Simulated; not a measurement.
# F6AgSb, r2SCAN: a self-consistent calculation at fixed positions

Program: an electronic-structure code (development build), plane waves with its own PAW datasets. The cell is a crystal's, with a point defect. It was generated, and needn't be a real material.

## Input

Lengths are in Å, energies in eV and positions fractional. Keys for the starting density, mixing and convergence are left out.

```yaml
crystal:
  lattice:
    - [5.393551, 0.002195, 0.014584]
    - [-2.619227, 4.687226, -0.029046]
    - [0.083938, -2.819369, 5.130677]
  atoms:
    - { symbol: F, position: [0.26613, 0.863341, 0.741585] }
    - { symbol: F, position: [0.741761, 0.14707, 0.266779] }
    - { symbol: F, position: [0.577582, 0.44545, 0.73077] }
    - { symbol: F, position: [0.416681, 0.554802, 0.276207] }
    - { symbol: F, position: [0.873158, 0.133624, 0.746052] }
    - { symbol: F, position: [0.131387, 0.870957, 0.258581] }
    - { symbol: Ag, position: [0.998153, 0.987071, 0.998149] }
    - { symbol: Sb, position: [0.499102, 0.994619, 0.50357] }
kpoints:
  mp_grid: { grid: [4, 5, 4], shift: [0.0, 0.0, 0.5] }
magnetization:
  spin_polarized: false
scf:
  occupations: { method: gaussian, width: 0.2688 }
  lower_state_search: "off"
hamiltonian:
  pseudopotentials: { kind: paw }
  xc: r2scan
basis:
  ecutwfc: 500
```

## Result

- Free energy: -18960.6875 eV per cell, -2370.0859 eV per atom (its zero depends on the PAW datasets)
- Energy extrapolated to zero smearing: -18960.6780 eV per cell
- Valence electrons: 76
- k-points at the start of the run: 40
- Spin: not polarised

Electrons near each atom are the smooth valence density's integral over a sphere (radii in Å: F 0.96, Ag 1.40, Sb 1.40). The spheres may overlap, only waves up to 11 Å⁻¹ are summed, and the values aren't ionic charges.

| Atom | Electrons |
|---|---|
| F 1 | 6.72 |
| F 2 | 6.70 |
| F 3 | 6.69 |
| F 4 | 6.71 |
| F 5 | 6.69 |
| F 6 | 6.70 |
| Ag 7 | 17.93 |
| Sb 8 | 13.26 |

Long-wave Fourier components of the smooth valence density, as the integral over the cell of the density times exp(-iG·r), in electrons:

| h k l | d, Å | Re | Im |
|---|---|---|---|
| 0 0 1 | 5.117 | 1.15 | 0.52 |
| 1 0 0 | 4.564 | 1.19 | -0.17 |
| 1 -1 0 | 4.446 | 1.61 | -0.70 |
| 0 1 -1 | 4.410 | 1.52 | 0.37 |
| 0 1 0 | 4.098 | 29.8 | 1.18 |
| 1 -1 1 | 3.966 | 28.4 | -1.35 |
| 1 0 -1 | 3.920 | 28.7 | 0.57 |
| 1 0 1 | 3.053 | 20.3 | -0.16 |
| 1 -1 -1 | 2.962 | 17.4 | -1.47 |
| 0 1 -2 | 2.891 | 16.8 | 1.58 |
| 1 1 -1 | 2.719 | 8.46 | 1.58 |
| 2 -1 0 | 2.695 | 4.44 | -0.74 |
| 1 -2 1 | 2.683 | 2.35 | -2.30 |
| 0 1 1 | 2.635 | 7.21 | 1.15 |

This state isn't known to be the ground state.
